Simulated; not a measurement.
# CoO2H2, HSE06: a self-consistent calculation at fixed positions

Program: an electronic-structure code (development build), plane waves with its own PAW datasets. The cell is a known structure type with other elements put in, at an estimated volume. It was generated, and needn't be a real material.

## Input

Lengths are in Å, energies in eV and positions fractional. Keys for the starting density, mixing and convergence are left out.

```yaml
crystal:
  lattice:
    - [1.5871026, 2.74893997, 0.0]
    - [-1.5871026, 2.74893997, 0.0]
    - [0.0, 0.0, 4.37551984]
  atoms:
    - { symbol: Co, position: [0.0, 0.0, 0.0], spin: 3.0 }
    - { symbol: O, position: [0.3333, 0.3334, 0.226] }
    - { symbol: O, position: [0.6667, 0.6666, 0.774] }
    - { symbol: H, position: [0.3333, 0.3334, 0.446] }
    - { symbol: H, position: [0.6667, 0.6666, 0.554] }
kpoints:
  mp_grid: { grid: [7, 7, 4], shift: [0, 0, 0] }
magnetization:
  spin_polarized: true
scf:
  occupations: { method: fermi_dirac }
hamiltonian:
  pseudopotentials: { kind: paw }
  xc: hse06
basis:
  ecutwfc: 420
```

## Result

- Free energy: -6291.4219 eV per cell, -1258.2844 eV per atom (its zero depends on the PAW datasets)
- Energy extrapolated to zero smearing: -6291.4219 eV per cell
- Valence electrons: 31
- k-points at the start of the run: 60
- Spin: collinear
- Total spin moment of the cell: about 3.0 μB

Electrons near each atom are the smooth valence density's integral over a sphere (radii in Å: Co 1.39, O 0.95, H 0.66). The spheres may overlap, only waves up to 11 Å⁻¹ are summed, and the values aren't ionic charges. The spin moments are the program's own, from other spheres that don't overlap.

| Atom | Electrons | Spin moment, μB |
|---|---|---|
| Co 1 | 16.58 | 2.64 |
| O 2 | 5.94 | 0.05 |
| O 3 | 5.94 | 0.05 |
| H 4 | 1.07 | 0.00 |
| H 5 | 1.07 | 0.00 |

Long-wave Fourier components of the smooth valence density, as its integral over the cell times exp(-iG·r), in electrons:

| h k l | d, Å | Re | Im |
|---|---|---|---|
| 0 0 1 | 4.375 | 14.7 | 0.00 |
| 0 1 0 | 2.749 | 7.19 | 0.00 |
| 1 0 0 | 2.749 | 7.24 | 0.00 |
| 1 1 0 | 2.749 | 7.20 | 0.00 |
| 0 1 1 | 2.328 | 4.04 | 0.00 |
| 0 1 -1 | 2.328 | 17.2 | 0.00 |
| 1 0 1 | 2.328 | 4.12 | 0.00 |
| 1 0 -1 | 2.328 | 17.2 | 0.00 |
| 1 1 1 | 2.328 | 17.2 | 0.00 |
| 1 1 -1 | 2.328 | 4.04 | 0.00 |
| 0 0 2 | 2.188 | 4.17 | 0.00 |
| 0 1 2 | 1.712 | 9.47 | 0.00 |
| 0 1 -2 | 1.712 | 11.3 | 0.00 |
| 1 0 2 | 1.712 | 9.63 | 0.00 |

This state isn't known to be the ground state. A hybrid can settle in a wrong state on a partly filled d or f shell, so these values are doubtful.
